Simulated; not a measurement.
# O6Cd2Ge2Zn, PBE: a self-consistent calculation at fixed positions

Program: an electronic-structure code (development build), plane waves with its own PAW datasets. The cell is a crystal's, with a point defect. It was generated, and needn't be a real material.

## Input

Lengths are in Å, energies in eV and positions fractional. Keys for the starting density, mixing and convergence are left out.

```yaml
crystal:
  lattice:
    - [2.483996, 4.436268, -0.013122]
    - [-2.657977, 4.536716, 0.041574]
    - [0.004601, -2.974956, 5.207661]
  atoms:
    - { symbol: O, position: [0.551437, 0.98368, 0.731292] }
    - { symbol: O, position: [0.173525, 0.557593, 0.708878] }
    - { symbol: O, position: [0.965761, 0.18981, 0.722086] }
    - { symbol: O, position: [0.453936, 0.035417, 0.295635] }
    - { symbol: O, position: [0.808786, 0.447113, 0.292736] }
    - { symbol: O, position: [0.03119, 0.812502, 0.273958] }
    - { symbol: Cd, position: [0.36373, 0.369891, 0.109632] }
    - { symbol: Cd, position: [0.637116, 0.621965, 0.899168] }
    - { symbol: Ge, position: [0.155258, 0.157082, 0.474952] }
    - { symbol: Ge, position: [0.828403, 0.846613, 0.512399] }
    - { symbol: Zn, position: [0.311777, 0.708381, 0.517902] }
kpoints:
  mp_grid: { grid: [4, 4, 4], shift: [0.5, 0.5, 0.0] }
magnetization:
  spin_polarized: false
scf:
  occupations: { method: fermi_dirac }
  lower_state_search: "off"
hamiltonian:
  pseudopotentials: { kind: paw }
  xc: pbe
basis:
  ecutwfc: 420
```

## Result

- Free energy: -31812.3915 eV per cell, -2892.0356 eV per atom (its zero depends on the PAW datasets)
- Energy extrapolated to zero smearing: -31812.3644 eV per cell
- Valence electrons: 116
- k-points at the start of the run: 32
- Spin: not polarised

Electrons near each atom are the smooth valence density's integral over a sphere (radii in Å: O 0.95, Cd 1.40, Ge 1.40, Zn 1.40). The spheres may overlap, only waves up to 11 Å⁻¹ are summed, and the values aren't ionic charges.

| Atom | Electrons |
|---|---|
| O 1 | 5.73 |
| O 2 | 5.73 |
| O 3 | 5.71 |
| O 4 | 5.77 |
| O 5 | 5.72 |
| O 6 | 5.97 |
| Cd 7 | 18.89 |
| Cd 8 | 18.98 |
| Ge 9 | 14.20 |
| Ge 10 | 14.28 |
| Zn 11 | 13.60 |

Long-wave Fourier components of the smooth valence density, as its integral over the cell times exp(-iG·r), in electrons:

| h k l | d, Å | Re | Im |
|---|---|---|---|
| 0 0 1 | 5.216 | -13.7 | -0.27 |
| 0 1 0 | 4.380 | -8.36 | 8.29 |
| 1 1 -1 | 4.304 | -15.6 | -0.41 |
| 1 0 0 | 4.207 | -8.62 | -7.86 |
| 1 1 0 | 3.900 | -7.13 | -0.93 |
| 0 1 -1 | 3.888 | -14.4 | -8.35 |
| 1 0 -1 | 3.850 | -12.4 | 8.62 |
| 0 1 1 | 2.994 | -34.1 | -8.04 |
| 1 1 -2 | 2.940 | -28.0 | -0.15 |
| 1 0 1 | 2.898 | -30.5 | 7.33 |
| 1 2 -1 | 2.628 | 32.5 | -6.11 |
| 0 0 2 | 2.608 | 8.60 | 0.41 |
| 1 1 1 | 2.573 | 9.89 | 1.95 |
| 1 -1 0 | 2.569 | 23.9 | 4.32 |

This state isn't known to be the ground state.
